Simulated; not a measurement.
# AuAgCs2Cl6, PBE: a self-consistent calculation at fixed positions

Program: an electronic-structure code (development build), plane waves with its own PAW datasets. The cell matches entry 1010202 of the Crystallography Open Database, at 1.038 times its volume per atom.

## Input

Lengths are in Å, energies in eV and positions fractional. Keys for the starting density, mixing and convergence are left out.

```yaml
crystal:
  lattice:
    - [0.0, 7.472342, 0.0]
    - [7.472342, 0.0, 0.0]
    - [3.736171, 3.736171, -5.573881]
  atoms:
    - { symbol: Au, position: [0.0, 0.0, 0.0] }
    - { symbol: Ag, position: [0.5, 0.5, 0.0] }
    - { symbol: Cs, position: [0.75, 0.25, 0.5] }
    - { symbol: Cs, position: [0.25, 0.75, 0.5] }
    - { symbol: Cl, position: [0.285, 0.285, 0.43] }
    - { symbol: Cl, position: [0.715, 0.715, 0.57] }
    - { symbol: Cl, position: [0.22, 0.22, 0.0] }
    - { symbol: Cl, position: [0.22, 0.78, 0.0] }
    - { symbol: Cl, position: [0.78, 0.78, 0.0] }
    - { symbol: Cl, position: [0.78, 0.22, 0.0] }
kpoints:
  mp_grid: { grid: [3, 3, 3], shift: [0.0, 0.0, 0.0] }
magnetization:
  spin_polarized: false
scf:
  occupations: { method: fermi_dirac }
  lower_state_search: "off"
hamiltonian:
  pseudopotentials: { kind: paw }
  xc: pbe
basis:
  ecutwfc: 420
```

## Result

- Free energy: -38569.4442 eV per cell, -3856.9444 eV per atom (its zero depends on the PAW datasets)
- Energy extrapolated to zero smearing: -38569.4424 eV per cell
- Valence electrons: 98
- k-points at the start of the run: 6
- Spin: not polarised

Electrons near each atom are the smooth valence density's integral over a sphere (radii in Å: Au 1.40, Ag 1.40, Cs 1.40, Cl 1.28). The spheres may overlap, only waves up to 11 Å⁻¹ are summed, and the values aren't ionic charges.

| Atom | Electrons |
|---|---|
| Au 1 | 17.95 |
| Ag 2 | 17.96 |
| Cs 3 | 6.67 |
| Cs 4 | 6.67 |
| Cl 5 | 6.21 |
| Cl 6 | 6.21 |
| Cl 7 | 6.22 |
| Cl 8 | 6.22 |
| Cl 9 | 6.22 |
| Cl 10 | 6.22 |

Long-wave Fourier components of the smooth valence density, as its integral over the cell times exp(-iG·r), in electrons:

| h k l | d, Å | Re | Im |
|---|---|---|---|
| 0 1 0 | 6.207 | 1.49 | 0.00 |
| 0 1 1 | 6.207 | 1.49 | 0.00 |
| 1 0 0 | 6.207 | 1.49 | 0.00 |
| 1 0 1 | 6.207 | 1.49 | 0.00 |
| 0 0 1 | 5.574 | 32.7 | 0.00 |
| 1 1 1 | 5.284 | 32.4 | 0.00 |
| 1 -1 0 | 5.284 | 32.4 | 0.00 |
| 1 1 0 | 3.835 | 29.3 | 0.00 |
| 1 1 2 | 3.835 | 29.3 | 0.00 |
| 1 -1 1 | 3.835 | 29.3 | 0.00 |
| 1 -1 -1 | 3.835 | 29.3 | 0.00 |
| 0 2 1 | 3.736 | 28.8 | 0.00 |
| 2 0 1 | 3.736 | 28.8 | 0.00 |
| 0 1 2 | 3.327 | 7.06 | 0.00 |

This state isn't known to be the ground state.
